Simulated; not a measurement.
# Cu4Pr2, PBE: a self-consistent calculation at fixed positions

Program: an electronic-structure code (development build), plane waves with its own PAW datasets. The cell is a known structure type with other elements put in, at an estimated volume. It was generated, and needn't be a real material.

## Input

Lengths are in Å, energies in eV and positions fractional. Keys for the starting density, mixing and convergence are left out.

```yaml
crystal:
  lattice:
    - [8.60556876, 0.0, 0.0]
    - [-2.15139269, 3.72632455, 0.0]
    - [0.0, 0.0, 3.76914449]
  atoms:
    - { symbol: Cu, position: [0.16665, 0.6667, 0.5] }
    - { symbol: Cu, position: [0.66665, 0.6667, 0.5] }
    - { symbol: Cu, position: [0.3333, 0.3333, 0.5] }
    - { symbol: Cu, position: [0.8333, 0.3333, 0.5] }
    - { symbol: Pr, position: [0.0, 0.0, 0.0] }
    - { symbol: Pr, position: [0.5, 0.0, 0.0] }
kpoints:
  mp_grid: { grid: [3, 5, 5], shift: [0.5, 0.5, 0.5] }
magnetization:
  spin_polarized: true
scf:
  occupations: { method: fermi_dirac }
hamiltonian:
  pseudopotentials: { kind: paw }
  xc: pbe
basis:
  ecutwfc: 420
```

## Result

- Free energy: -40370.9920 eV per cell, -6728.4987 eV per atom (its zero depends on the PAW datasets)
- Energy extrapolated to zero smearing: -40370.7656 eV per cell
- Valence electrons: 102
- k-points at the start of the run: 38 (the crystal's symmetry wasn't imposed)
- Spin: collinear
- Total spin moment of the cell: about 4.9 μB

Electrons near each atom are the smooth valence density's integral over a sphere (radii in Å: Cu 1.40, Pr 1.40). The spheres may overlap, only waves up to 11 Å⁻¹ are summed, and the values aren't ionic charges. The spin moments are the program's own, from other spheres that don't overlap.

| Atom | Electrons | Spin moment, μB |
|---|---|---|
| Cu 1 | 18.52 | 0.00 |
| Cu 2 | 18.52 | 0.00 |
| Cu 3 | 18.52 | 0.00 |
| Cu 4 | 18.52 | 0.00 |
| Pr 5 | 10.40 | 2.19 |
| Pr 6 | 10.40 | 2.19 |

Long-wave Fourier components of the smooth valence density, as the integral over the cell of the density times exp(-iG·r), in electrons:

| h k l | d, Å | Re | Im |
|---|---|---|---|
| 0 0 1 | 3.769 | -49.0 | 0.00 |
| 0 1 0 | 3.726 | -17.1 | 0.00 |
| 2 -1 0 | 3.726 | -17.2 | -0.01 |
| 2 0 0 | 3.726 | -17.2 | -0.01 |
| 0 1 1 | 2.650 | 36.6 | 0.00 |
| 0 1 -1 | 2.650 | 36.6 | 0.00 |
| 2 -1 1 | 2.650 | 36.6 | 0.01 |
| 2 -1 -1 | 2.650 | 36.6 | 0.01 |
| 2 0 1 | 2.650 | 36.6 | 0.01 |
| 2 0 -1 | 2.650 | 36.6 | 0.01 |
| 2 -2 0 | 2.151 | 53.9 | 0.01 |
| 2 1 0 | 2.151 | 53.9 | 0.01 |
| 4 -1 0 | 2.151 | 53.9 | 0.03 |
| 0 0 2 | 1.885 | 47.2 | 0.00 |

This state isn't known to be the ground state. An open f shell has many self-consistent states, and a run often ends in a higher one.
